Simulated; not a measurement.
# Zr4C2S2, a composed functional: a self-consistent calculation at fixed positions

Program: an electronic-structure code (development build), plane waves with its own PAW datasets. The cell matches entry 9008972 of the Crystallography Open Database, at 0.997 times its volume per atom.

## Input

Lengths are in Å, energies in eV and positions fractional. Keys for the starting density, mixing and convergence are left out.

```yaml
crystal:
  lattice:
    - [1.696122, 2.937767, 0.0]
    - [-1.696122, 2.937767, 0.0]
    - [0.0, 0.0, 12.096604]
  atoms:
    - { symbol: Zr, position: [0.33333, 0.33334, 0.099] }
    - { symbol: Zr, position: [0.66666, 0.66667, 0.599] }
    - { symbol: Zr, position: [0.33333, 0.33334, 0.401] }
    - { symbol: Zr, position: [0.66667, 0.66667, 0.901] }
    - { symbol: C, position: [0.0, 0.0, 0.0] }
    - { symbol: C, position: [0.0, 0.0, 0.5] }
    - { symbol: S, position: [0.66667, 0.66666, 0.25] }
    - { symbol: S, position: [0.33334, 0.33333, 0.75] }
kpoints:
  mp_grid: { grid: [4, 4, 1], shift: [0, 0, 0] }
magnetization:
  spin_polarized: false
scf:
  occupations: { method: fermi_dirac, width: 0.0371 }
hamiltonian:
  pseudopotentials: { kind: paw }
  xc:
    exchange: pbe
    correlation: pbe
    exx: [{ coeff: 0.216, omega: 1.182 }, { coeff: 0.128 }]
basis:
  ecutwfc: 420
```

## Result

The hybrid ran on the mesh above. Its free energy and density were then corrected to a 6×6×2 mesh, by adding the change that a PBE run showed between the two meshes.

- Free energy: -19060.7691 eV per cell, -2382.5961 eV per atom (its zero depends on the PAW datasets)
- Valence electrons: 68
- k-points at the start of the run: 4
- Spin: not polarised

Electrons near each atom are the smooth valence density's integral over a sphere (radii in Å: Zr 1.40, C 1.06, S 1.32). The spheres may overlap, only waves up to 11 Å⁻¹ are summed, and the values aren't ionic charges.

| Atom | Electrons |
|---|---|
| Zr 1 | 10.26 |
| Zr 2 | 10.26 |
| Zr 3 | 10.26 |
| Zr 4 | 10.26 |
| C 5 | 3.94 |
| C 6 | 3.94 |
| S 7 | 5.58 |
| S 8 | 5.58 |

Long-wave Fourier components of the smooth valence density, as its integral over the cell times exp(-iG·r), in electrons:

| h k l | d, Å | Re | Im |
|---|---|---|---|
| 0 0 2 | 6.048 | 10.1 | 0.00 |
| 0 0 4 | 3.024 | -8.45 | 0.00 |
| 0 1 0 | 2.938 | -9.27 | 0.00 |
| 1 0 0 | 2.938 | -9.27 | 0.00 |
| 1 1 0 | 2.938 | -9.27 | 0.00 |
| 0 1 1 | 2.855 | -7.03 | 0.00 |
| 0 1 -1 | 2.855 | 7.03 | 0.00 |
| 1 0 1 | 2.855 | -7.03 | 0.00 |
| 1 0 -1 | 2.855 | 7.03 | 0.00 |
| 1 1 1 | 2.855 | 7.03 | 0.00 |
| 1 1 -1 | 2.855 | -7.03 | 0.00 |
| 1 0 2 | 2.643 | 2.96 | 0.00 |
| 1 0 -2 | 2.643 | 2.96 | 0.00 |
| 0 1 2 | 2.643 | 2.96 | 0.00 |

This state isn't known to be the ground state.
